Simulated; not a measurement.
# Ge3Ti2, a composed functional: a self-consistent calculation at fixed positions

Program: an electronic-structure code (development build), plane waves with its own PAW datasets. The cell is a known structure type with other elements put in, at an estimated volume. It was generated, and needn't be a real material.

## Input

Lengths are in Å, energies in eV and positions fractional. Keys for the starting density, mixing and convergence are left out.

```yaml
crystal:
  lattice:
    - [0.0, 3.351029, 0.0]
    - [3.351029, 0.0, 0.0]
    - [1.675515, 1.675515, -7.450171]
  atoms:
    - { symbol: Ge, position: [0.2, 0.2, 0.6] }
    - { symbol: Ge, position: [0.8, 0.8, 0.4] }
    - { symbol: Ge, position: [0.0, 0.0, 0.0] }
    - { symbol: Ti, position: [0.4, 0.4, 0.2] }
    - { symbol: Ti, position: [0.6, 0.6, 0.8] }
kpoints:
  mp_grid: { grid: [6, 6, 3], shift: [0.0, 0.0, 0.0] }
magnetization:
  spin_polarized: false
scf:
  occupations: { method: gaussian, width: 0.0272 }
  lower_state_search: "off"
hamiltonian:
  pseudopotentials: { kind: paw }
  xc: { exchange: r2scan, correlation: pbesol }
basis:
  ecutwfc: 500
```

## Result

- Free energy: -17941.2924 eV per cell, -3588.2585 eV per atom (its zero depends on the PAW datasets)
- Energy extrapolated to zero smearing: -17941.2922 eV per cell
- Valence electrons: 66
- k-points at the start of the run: 34
- Spin: not polarised

Electrons near each atom are the smooth valence density's integral over a sphere (radii in Å: Ge 1.40, Ti 1.40). The spheres may overlap, only waves up to 11 Å⁻¹ are summed, and the values aren't ionic charges.

| Atom | Electrons |
|---|---|
| Ge 1 | 12.96 |
| Ge 2 | 12.96 |
| Ge 3 | 13.07 |
| Ti 4 | 10.79 |
| Ti 5 | 10.79 |

Long-wave Fourier components of the smooth valence density, as its integral over the cell times exp(-iG·r), in electrons:

| h k l | d, Å | Re | Im |
|---|---|---|---|
| 0 0 1 | 7.450 | -1.32 | 0.00 |
| 0 0 2 | 3.725 | 3.77 | 0.00 |
| 1 0 0 | 3.269 | 3.89 | 0.00 |
| 0 1 0 | 3.269 | 3.89 | 0.00 |
| 0 1 1 | 3.269 | 3.89 | 0.00 |
| 1 0 1 | 3.269 | 3.89 | 0.00 |
| 0 1 2 | 2.778 | -1.46 | 0.00 |
| 0 1 -1 | 2.778 | -1.46 | 0.00 |
| 1 0 2 | 2.778 | -1.46 | 0.00 |
| 1 0 -1 | 2.778 | -1.46 | 0.00 |
| 0 0 3 | 2.483 | 4.17 | 0.00 |
| 1 -1 0 | 2.369 | 36.5 | 0.00 |
| 1 1 1 | 2.369 | 36.5 | 0.00 |
| 1 1 0 | 2.258 | -1.51 | 0.00 |

This state isn't known to be the ground state.
